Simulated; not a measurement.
# Pr, HSE06: a self-consistent calculation at fixed positions

Program: an electronic-structure code (development build), plane waves with its own PAW datasets. The cell is a known structure type with other elements put in, at an estimated volume. It was generated, and needn't be a real material.

## Input

Lengths are in Å, energies in eV and positions fractional. Keys for the starting density, mixing and convergence are left out.

```yaml
crystal:
  lattice:
    - [-2.402569, 2.402569, 2.402569]
    - [2.402569, -2.402569, 2.402569]
    - [2.402569, 2.402569, -2.402569]
  atoms:
    - { symbol: Pr, position: [0.0, 0.0, 0.0] }
kpoints:
  mp_grid: { grid: [3, 3, 3], shift: [0, 0, 0] }
magnetization:
  spin_polarized: false
scf:
  occupations: { method: fermi_dirac }
hamiltonian:
  pseudopotentials: { kind: paw }
  xc: hse06
basis:
  ecutwfc: 420
```

## Result

The hybrid ran on the mesh above. Its free energy and density were then corrected to a 5×5×5 mesh, by adding the change that a PBE run showed between the two meshes.

- Free energy: -6935.2907 eV per cell, -6935.2907 eV per atom (its zero depends on the PAW datasets)
- Valence electrons: 13
- k-points at the start of the run: 4
- Spin: not polarised

Electrons near each atom are the smooth valence density's integral over a sphere (radii in Å: Pr 1.40). The spheres may overlap, only waves up to 11 Å⁻¹ are summed, and the values aren't ionic charges.

| Atom | Electrons |
|---|---|
| Pr 1 | 10.16 |

Long-wave Fourier components of the smooth valence density, as its integral over the cell times exp(-iG·r), in electrons:

| h k l | d, Å | Re | Im |
|---|---|---|---|
| 1 0 -1 | 3.398 | 6.37 | 0.00 |
| 1 -1 0 | 3.398 | 6.37 | 0.00 |
| 0 1 -1 | 3.398 | 6.37 | 0.00 |
| 0 0 1 | 3.398 | 6.37 | 0.00 |
| 0 1 0 | 3.398 | 6.37 | 0.00 |
| 1 0 0 | 3.398 | 6.37 | 0.00 |
| 1 -1 -1 | 2.403 | 3.94 | 0.00 |
| 1 1 -1 | 2.403 | 3.94 | 0.00 |
| 1 -1 1 | 2.403 | 3.94 | 0.00 |
| 2 -1 -1 | 1.962 | 2.34 | 0.00 |
| 1 0 -2 | 1.962 | 2.34 | 0.00 |
| 1 1 -2 | 1.962 | 2.34 | 0.00 |
| 1 -2 0 | 1.962 | 2.34 | 0.00 |
| 2 0 -1 | 1.962 | 2.34 | 0.00 |

A later search on this cell and these settings reached a state 333 meV per atom lower, so the state above isn't the ground state.
